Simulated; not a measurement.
# F6CuSn, r2SCAN +U: a self-consistent calculation at fixed positions

Program: an electronic-structure code (development build), plane waves with its own PAW datasets. The cell matches entry 1537437 of the Crystallography Open Database, at 0.970 times its volume per atom.

## Input

Lengths are in Å, energies in eV and positions fractional. Keys for the starting density, mixing and convergence are left out.

```yaml
crystal:
  lattice:
    - [2.53864118, 1.46568176, 4.55933028]
    - [-2.53864118, 1.46568176, 4.55933028]
    - [0.0, -2.93137342, 4.55933028]
  atoms:
    - { symbol: F, position: [0.421, 0.809, 0.019] }
    - { symbol: F, position: [0.019, 0.421, 0.809] }
    - { symbol: F, position: [0.809, 0.019, 0.421] }
    - { symbol: F, position: [0.579, 0.191, 0.981] }
    - { symbol: F, position: [0.981, 0.579, 0.191] }
    - { symbol: F, position: [0.191, 0.981, 0.579] }
    - { symbol: Cu, position: [0.5, 0.5, 0.5] }
    - { symbol: Sn, position: [0.0, 0.0, 0.0] }
kpoints:
  mp_grid: { grid: [4, 4, 4], shift: [0.0, 0.0, 0.0] }
magnetization:
  spin_polarized: true
scf:
  occupations: { method: fermi_dirac }
hamiltonian:
  pseudopotentials: { kind: paw }
  xc: r2scan
  hubbard:
    projectors: all-electron-ortho-atomic
    sites: [{ species: Cu, l: d, u_eff: 1.56 }]
basis:
  ecutwfc: 500
```

## Result

- Free energy: -17527.6210 eV per cell, -2190.9526 eV per atom (its zero depends on the PAW datasets)
- Energy extrapolated to zero smearing: -17527.6196 eV per cell
- Valence electrons: 75
- k-points at the start of the run: 36 (the crystal's symmetry wasn't imposed)
- Spin: collinear
- Total spin moment of the cell: about 1.0 μB

Electrons near each atom are the smooth valence density's integral over a sphere (radii in Å: F 0.96, Cu 1.40, Sn 1.40). The spheres may overlap, only waves up to 11 Å⁻¹ are summed, and the values aren't ionic charges. The spin moments are the program's own, from other spheres that don't overlap.

| Atom | Electrons | Spin moment, μB |
|---|---|---|
| F 1 | 6.75 | 0.02 |
| F 2 | 6.74 | 0.06 |
| F 3 | 6.75 | 0.01 |
| F 4 | 6.75 | 0.02 |
| F 5 | 6.74 | 0.06 |
| F 6 | 6.75 | 0.01 |
| Cu 7 | 17.53 | 0.82 |
| Sn 8 | 13.12 | 0.00 |

Eigenvalues of the Hubbard occupation matrices (spin up; spin down):

- Cu 7 3d: 0.99 0.99 0.99 0.99 0.99; 0.19 0.99 0.99 0.99 1.00

Long-wave Fourier components of the smooth valence density, as its integral over the cell times exp(-iG·r), in electrons:

| h k l | d, Å | Re | Im |
|---|---|---|---|
| 1 1 1 | 4.559 | -5.72 | 0.00 |
| 0 0 1 | 4.186 | -0.10 | 0.00 |
| 0 1 0 | 4.186 | -0.04 | 0.00 |
| 1 0 0 | 4.186 | -0.13 | 0.00 |
| 1 0 1 | 3.699 | 20.5 | 0.00 |
| 0 1 1 | 3.699 | 20.5 | 0.00 |
| 1 1 0 | 3.699 | 20.6 | 0.00 |
| 1 1 2 | 2.699 | 24.4 | 0.00 |
| 2 1 1 | 2.699 | 24.5 | 0.00 |
| 1 2 1 | 2.699 | 24.5 | 0.00 |
| 1 -1 0 | 2.539 | 7.03 | 0.00 |
| 0 1 -1 | 2.539 | 7.04 | 0.00 |
| 1 0 -1 | 2.539 | 7.06 | 0.00 |
| 2 1 2 | 2.323 | -10.7 | 0.00 |

This state isn't known to be the ground state.
